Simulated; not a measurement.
# K2BrF6, PBE: a self-consistent calculation at fixed positions

Program: an electronic-structure code (development build), plane waves with its own PAW datasets. The cell is a crystal's, with a point defect. It was generated, and needn't be a real material.

## Input

Lengths are in Å, energies in eV and positions fractional. Keys for the starting density, mixing and convergence are left out.

```yaml
crystal:
  lattice:
    - [2.982958, 5.311363, 0.037482]
    - [-2.967139, 5.30223, -0.050163]
    - [0.071264, -0.005953, 4.914393]
  atoms:
    - { symbol: K, position: [0.320627, 0.345423, 0.695584] }
    - { symbol: K, position: [0.642612, 0.695808, 0.289293] }
    - { symbol: Br, position: [4.1e-05, 0.000245, 0.98565] }
    - { symbol: F, position: [0.133602, 0.165919, 0.215385] }
    - { symbol: F, position: [0.662916, 0.165558, 0.223713] }
    - { symbol: F, position: [0.165335, 0.684243, 0.218875] }
    - { symbol: F, position: [0.321952, 0.845119, 0.783494] }
    - { symbol: F, position: [0.850719, 0.851899, 0.798481] }
    - { symbol: F, position: [0.862727, 0.304808, 0.755098] }
kpoints:
  mp_grid: { grid: [4, 4, 4], shift: [0.0, 0.5, 0.0] }
magnetization:
  spin_polarized: false
scf:
  occupations: { method: methfessel_paxton, width: 0.0111 }
  lower_state_search: "off"
hamiltonian:
  pseudopotentials: { kind: paw }
  xc: pbe
basis:
  ecutwfc: 420
```

## Result

- Free energy: -10706.6877 eV per cell, -1189.6320 eV per atom (its zero depends on the PAW datasets)
- Energy extrapolated to zero smearing: -10706.6876 eV per cell
- Valence electrons: 67
- k-points at the start of the run: 32
- Spin: not polarised

Electrons near each atom are the smooth valence density's integral over a sphere (radii in Å: K 1.40, Br 1.40, F 0.96). The spheres may overlap, only waves up to 11 Å⁻¹ are summed, and the values aren't ionic charges.

| Atom | Electrons |
|---|---|
| K 1 | 7.78 |
| K 2 | 7.78 |
| Br 3 | 6.74 |
| F 4 | 6.66 |
| F 5 | 6.64 |
| F 6 | 6.64 |
| F 7 | 6.67 |
| F 8 | 6.70 |
| F 9 | 6.65 |

Long-wave Fourier components of the smooth valence density, as its integral over the cell times exp(-iG·r), in electrons:

| h k l | d, Å | Re | Im |
|---|---|---|---|
| 1 1 0 | 5.307 | 7.07 | -0.15 |
| 1 0 0 | 5.196 | 6.78 | -1.43 |
| 0 1 0 | 5.182 | 7.70 | -0.07 |
| 0 0 1 | 4.913 | 7.70 | -0.01 |
| 1 0 1 | 3.614 | 7.75 | 2.36 |
| 0 1 -1 | 3.614 | 5.77 | 1.51 |
| 1 1 -1 | 3.610 | 6.16 | 0.31 |
| 1 1 1 | 3.601 | 5.60 | 0.81 |
| 1 0 -1 | 3.527 | 5.19 | -2.34 |
| 0 1 1 | 3.519 | 8.29 | 1.75 |
| 2 1 0 | 3.045 | 2.41 | -1.64 |
| 1 2 0 | 3.037 | 2.29 | -0.81 |
| 1 -1 0 | 2.974 | 1.49 | 3.99 |
| 2 2 0 | 2.653 | -20.1 | 0.55 |

This state isn't known to be the ground state.
